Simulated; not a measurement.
# Na5MoN6, PBE: a self-consistent calculation at fixed positions

Program: an electronic-structure code (development build), plane waves with its own PAW datasets. The cell is a known structure type with other elements put in, then strained and with its atoms displaced. It was generated, and needn't be a real material.

## Input

Lengths are in Å, energies in eV and positions fractional. Keys for the starting density, mixing and convergence are left out.

```yaml
crystal:
  lattice:
    - [2.926923, 4.49822, 0.041178]
    - [2.960335, -4.519986, 0.026905]
    - [2.018309, -0.01625, -5.329178]
  atoms:
    - { symbol: Na, position: [0.650251, 0.308846, 0.00936] }
    - { symbol: Na, position: [0.34918, 0.671106, 0.996435] }
    - { symbol: Na, position: [0.843794, 0.17069, 0.50619] }
    - { symbol: Na, position: [0.170587, 0.828045, 0.504556] }
    - { symbol: Na, position: [0.514441, 0.497417, 0.487888] }
    - { symbol: Mo, position: [0.998202, 0.994896, 0.015695] }
    - { symbol: "N", position: [0.64177, 0.902422, 0.212477] }
    - { symbol: "N", position: [0.085794, 0.344435, 0.803969] }
    - { symbol: "N", position: [0.342557, 0.055553, 0.788602] }
    - { symbol: "N", position: [0.914541, 0.67398, 0.234334] }
    - { symbol: "N", position: [0.805632, 0.809729, 0.791408] }
    - { symbol: "N", position: [0.18536, 0.193435, 0.193028] }
kpoints:
  mp_grid: { grid: [4, 4, 4], shift: [0.0, 0.5, 0.0] }
magnetization:
  spin_polarized: false
scf:
  occupations: { method: fermi_dirac }
  lower_state_search: "off"
hamiltonian:
  pseudopotentials: { kind: paw }
  xc: pbe
basis:
  ecutwfc: 420
```

## Result

- Free energy: -14681.3639 eV per cell, -1223.4470 eV per atom (its zero depends on the PAW datasets)
- Energy extrapolated to zero smearing: -14681.1854 eV per cell
- Valence electrons: 89
- k-points at the start of the run: 32
- Spin: not polarised

Electrons near each atom are the smooth valence density's integral over a sphere (radii in Å: Na 1.40, Mo 1.40, N 1.02). The spheres may overlap, only waves up to 11 Å⁻¹ are summed, and the values aren't ionic charges.

| Atom | Electrons |
|---|---|
| Na 1 | 8.62 |
| Na 2 | 8.74 |
| Na 3 | 8.58 |
| Na 4 | 8.60 |
| Na 5 | 8.71 |
| Mo 6 | 15.00 |
| N 7 | 4.81 |
| N 8 | 4.75 |
| N 9 | 4.72 |
| N 10 | 4.91 |
| N 11 | 4.68 |
| N 12 | 4.92 |

Long-wave Fourier components of the smooth valence density, as its integral over the cell times exp(-iG·r), in electrons:

| h k l | d, Å | Re | Im |
|---|---|---|---|
| 0 0 1 | 5.352 | 10.0 | -1.54 |
| 0 1 0 | 4.726 | 10.1 | 1.13 |
| 1 0 0 | 4.702 | 7.37 | 0.26 |
| 1 -1 0 | 4.509 | 10.0 | 0.26 |
| 0 1 1 | 4.213 | 8.39 | -0.70 |
| 1 0 1 | 4.186 | 5.86 | -1.20 |
| 1 -1 -1 | 3.454 | 4.43 | 4.03 |
| 1 -1 1 | 3.443 | 3.18 | -0.80 |
| 0 1 -1 | 3.116 | 1.62 | -1.12 |
| 1 0 -1 | 3.113 | -2.44 | -1.06 |
| 1 1 1 | 2.895 | -1.97 | 0.69 |
| 1 1 0 | 2.765 | 23.0 | -0.69 |
| 0 1 2 | 2.695 | -3.74 | -5.15 |
| 1 0 2 | 2.685 | -2.68 | -1.67 |

This state isn't known to be the ground state.
